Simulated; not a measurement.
# Co6Si6Li, PBE: a self-consistent calculation at fixed positions

Program: an electronic-structure code (development build), plane waves with its own PAW datasets. The cell is a slab in vacuum. It was generated, and needn't be a real material.

## Input

Lengths are in Å, energies in eV and positions fractional. Keys for the starting density, mixing and convergence are left out.

```yaml
crystal:
  lattice:
    - [7.254132, 0.0, 0.0]
    - [0.28829, -7.987201, 0.0]
    - [0.0, 0.0, 13.837614]
  atoms:
    - { symbol: Co, position: [0.262127, 0.873224, 0.041472] }
    - { symbol: Co, position: [0.256833, 0.10132, 0.1336] }
    - { symbol: Co, position: [0.258245, 0.372425, 0.037938] }
    - { symbol: Co, position: [0.752335, 0.386074, 0.044824] }
    - { symbol: Co, position: [0.777124, 0.121467, 0.133139] }
    - { symbol: Co, position: [0.728547, 0.868222, 0.052341] }
    - { symbol: Si, position: [0.34647, 0.612228, 0.147015] }
    - { symbol: Si, position: [0.648002, 0.643774, 0.133132] }
    - { symbol: Si, position: [0.522943, 0.275217, 0.131513] }
    - { symbol: Si, position: [0.486964, 0.954259, 0.146499] }
    - { symbol: Li, position: [0.015238, 0.628453, 0.137093] }
    - { symbol: Si, position: [0.986739, 0.28771, 0.142715] }
    - { symbol: Si, position: [0.008713, 0.951702, 0.133061] }
kpoints:
  mp_grid: { grid: [3, 3, 1], shift: [0.0, 0.5, 0.0] }
magnetization:
  spin_polarized: false
scf:
  occupations: { method: fermi_dirac }
  lower_state_search: "off"
hamiltonian:
  pseudopotentials: { kind: paw }
  xc: pbe
basis:
  ecutwfc: 420
```

## Result

- Free energy: -34764.5649 eV per cell, -2674.1973 eV per atom (its zero depends on the PAW datasets)
- Energy extrapolated to zero smearing: -34764.2601 eV per cell
- Valence electrons: 129
- k-points at the start of the run: 5
- Spin: not polarised

Electrons near each atom are the smooth valence density's integral over a sphere (radii in Å: Co 1.39, Si 1.40, Li 1.40). The spheres may overlap, only waves up to 11 Å⁻¹ are summed, and the values aren't ionic charges.

| Atom | Electrons |
|---|---|
| Co 1 | 16.59 |
| Co 2 | 17.26 |
| Co 3 | 16.29 |
| Co 4 | 16.56 |
| Co 5 | 17.34 |
| Co 6 | 16.67 |
| Si 7 | 3.26 |
| Si 8 | 3.44 |
| Si 9 | 3.49 |
| Si 10 | 3.81 |
| Li 11 | 2.78 |
| Si 12 | 3.59 |
| Si 13 | 3.68 |

Long-wave Fourier components of the smooth valence density, as its integral over the cell times exp(-iG·r), in electrons:

| h k l | d, Å | Re | Im |
|---|---|---|---|
| 0 0 1 | 13.838 | 103 | -62.7 |
| 0 1 0 | 7.987 | 22.3 | -17.6 |
| 1 0 0 | 7.249 | -3.06 | -0.30 |
| 0 0 2 | 6.919 | 47.1 | -86.5 |
| 0 1 1 | 6.918 | 1.58 | -29.0 |
| 0 1 -1 | 6.918 | 26.7 | 5.95 |
| 1 0 1 | 6.421 | -1.67 | -0.03 |
| 1 0 -1 | 6.421 | -4.18 | -0.91 |
| 1 1 0 | 5.467 | 0.68 | -6.54 |
| 1 -1 0 | 5.274 | -0.95 | 1.12 |
| 0 1 2 | 5.230 | -19.7 | -20.7 |
| 0 1 -2 | 5.230 | 11.7 | 24.2 |
| 1 1 1 | 5.085 | -3.54 | -6.56 |
| 1 1 -1 | 5.085 | 2.85 | -3.67 |

This state isn't known to be the ground state.
